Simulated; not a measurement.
# Nb3Mn3Ge3, a composed functional: a self-consistent calculation at fixed positions

Program: an electronic-structure code (development build), plane waves with its own PAW datasets. The cell is a slab in vacuum. It was generated, and needn't be a real material.

## Input

Lengths are in Å, energies in eV and positions fractional. Keys for the starting density, mixing and convergence are left out.

```yaml
crystal:
  lattice:
    - [3.61937, 0.0, 0.0]
    - [-0.07318, 6.365451, 0.0]
    - [0.0, 0.0, 21.52991383]
  atoms:
    - { symbol: Nb, position: [0.506127, 0.305476, 0.50095438] }
    - { symbol: Nb, position: [0.450653, 0.931104, 0.60520046] }
    - { symbol: Nb, position: [0.503313, 0.965474, 0.39479954] }
    - { symbol: Mn, position: [0.986897, 0.979859, 0.50167572] }
    - { symbol: Mn, position: [0.004916, 0.607774, 0.43734926] }
    - { symbol: Mn, position: [0.996511, 0.61527, 0.56740106] }
    - { symbol: Ge, position: [0.01158, 0.237169, 0.41465918] }
    - { symbol: Ge, position: [0.974165, 0.223698, 0.58908668] }
    - { symbol: Ge, position: [0.503129, 0.740909, 0.50201031] }
kpoints:
  mp_grid: { grid: [5, 3, 1], shift: [0.5, 0.5, 0.0] }
magnetization:
  spin_polarized: false
scf:
  occupations: { method: fermi_dirac, width: 0.0752 }
  lower_state_search: "off"
hamiltonian:
  pseudopotentials: { kind: paw }
  xc:
    exchange: { pbe: { weight: 1.0, kappa: 1.003, mu: 0.2615 } }
    correlation: pbesol
efield:
  axis: 3
  dipole_correction: true
  amplitude: -0.156
basis:
  ecutwfc: 420
```

## Result

- Free energy: -38495.7752 eV per cell, -4277.3084 eV per atom (its zero depends on the PAW datasets)
- Energy extrapolated to zero smearing: -38495.6622 eV per cell
- Valence electrons: 126
- k-points at the start of the run: 8
- Spin: not polarised

Electrons near each atom are the smooth valence density's integral over a sphere (radii in Å: Nb 1.40, Mn 1.40, Ge 1.40). The spheres may overlap, only waves up to 11 Å⁻¹ are summed, and the values aren't ionic charges.

| Atom | Electrons |
|---|---|
| Nb 1 | 11.39 |
| Nb 2 | 11.31 |
| Nb 3 | 11.26 |
| Mn 4 | 15.02 |
| Mn 5 | 14.53 |
| Mn 6 | 14.56 |
| Ge 7 | 13.45 |
| Ge 8 | 13.31 |
| Ge 9 | 13.76 |

Long-wave Fourier components of the smooth valence density, as its integral over the cell times exp(-iG·r), in electrons:

| h k l | d, Å | Re | Im |
|---|---|---|---|
| 0 0 1 | 21.530 | -113 | 1.14 |
| 0 0 2 | 10.765 | 78.6 | -1.71 |
| 0 0 3 | 7.177 | -36.9 | 1.47 |
| 0 1 0 | 6.365 | 11.9 | 3.38 |
| 0 1 1 | 6.104 | -10.5 | -4.07 |
| 0 1 -1 | 6.104 | -7.06 | -4.32 |
| 0 1 2 | 5.479 | 4.30 | 6.00 |
| 0 1 -2 | 5.479 | -1.39 | 6.73 |
| 0 0 4 | 5.383 | 1.76 | -0.60 |
| 0 1 3 | 4.762 | 2.21 | -8.38 |
| 0 1 -3 | 4.762 | 8.35 | -9.89 |
| 0 0 5 | 4.306 | 17.6 | -0.47 |
| 0 1 4 | 4.110 | -4.43 | 10.2 |
| 0 1 -4 | 4.110 | -9.34 | 12.6 |

This state isn't known to be the ground state.
